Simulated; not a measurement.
# Ge2V2Y2, PBE: a self-consistent calculation at fixed positions

Program: an electronic-structure code (development build), plane waves with its own PAW datasets. The cell is disordered. It was generated, and needn't be a real material.

## Input

Lengths are in Å, energies in eV and positions fractional. Keys for the starting density, mixing and convergence are left out.

```yaml
crystal:
  lattice:
    - [5.83045, 0.023222, -0.072315]
    - [0.918055, 5.356351, -0.881404]
    - [1.279894, 0.055497, 4.265638]
  atoms:
    - { symbol: Ge, position: [0.81506, 0.78395, 0.871325] }
    - { symbol: Ge, position: [0.662717, 0.182026, 0.201948] }
    - { symbol: V, position: [0.224958, 0.780259, 0.306657] }
    - { symbol: V, position: [0.492322, 0.548388, 0.664339] }
    - { symbol: "Y", position: [0.017095, 0.331216, 0.456762] }
    - { symbol: "Y", position: [0.393384, 0.074815, 0.790271] }
kpoints:
  mp_grid: { grid: [4, 4, 4], shift: [0.5, 0.5, 0.0] }
magnetization:
  spin_polarized: false
scf:
  occupations: { method: fermi_dirac }
  lower_state_search: "off"
hamiltonian:
  pseudopotentials: { kind: paw }
  xc: pbe
basis:
  ecutwfc: 420
```

## Result

- Free energy: -22108.5500 eV per cell, -3684.7583 eV per atom (its zero depends on the PAW datasets)
- Energy extrapolated to zero smearing: -22108.3929 eV per cell
- Valence electrons: 76
- k-points at the start of the run: 32
- Spin: not polarised

Electrons near each atom are the smooth valence density's integral over a sphere (radii in Å: Ge 1.40, V 1.40, Y 1.40). The spheres may overlap, only waves up to 11 Å⁻¹ are summed, and the values aren't ionic charges.

| Atom | Electrons |
|---|---|
| Ge 1 | 12.89 |
| Ge 2 | 13.05 |
| V 3 | 11.88 |
| V 4 | 12.05 |
| Y 5 | 9.02 |
| Y 6 | 9.15 |

Long-wave Fourier components of the smooth valence density, as its integral over the cell times exp(-iG·r), in electrons:

| h k l | d, Å | Re | Im |
|---|---|---|---|
| 1 0 0 | 5.484 | -9.25 | 4.01 |
| 0 1 0 | 5.362 | 2.55 | 3.96 |
| 1 1 0 | 4.306 | 5.86 | 5.76 |
| 0 0 1 | 4.234 | -2.74 | 1.69 |
| 1 0 1 | 3.971 | -5.18 | 4.83 |
| 0 1 -1 | 3.593 | 20.5 | 9.87 |
| 1 -1 0 | 3.490 | -5.26 | -3.26 |
| 1 1 1 | 3.207 | -4.44 | -4.78 |
| 1 -1 1 | 3.175 | 5.21 | 20.9 |
| 0 1 1 | 3.106 | 1.14 | -1.73 |
| 1 0 -1 | 2.953 | 1.78 | 17.3 |
| 1 1 -1 | 2.860 | -13.7 | 26.2 |
| 2 0 0 | 2.742 | -4.50 | 0.60 |
| 2 0 1 | 2.696 | -30.7 | 17.4 |

This state isn't known to be the ground state.
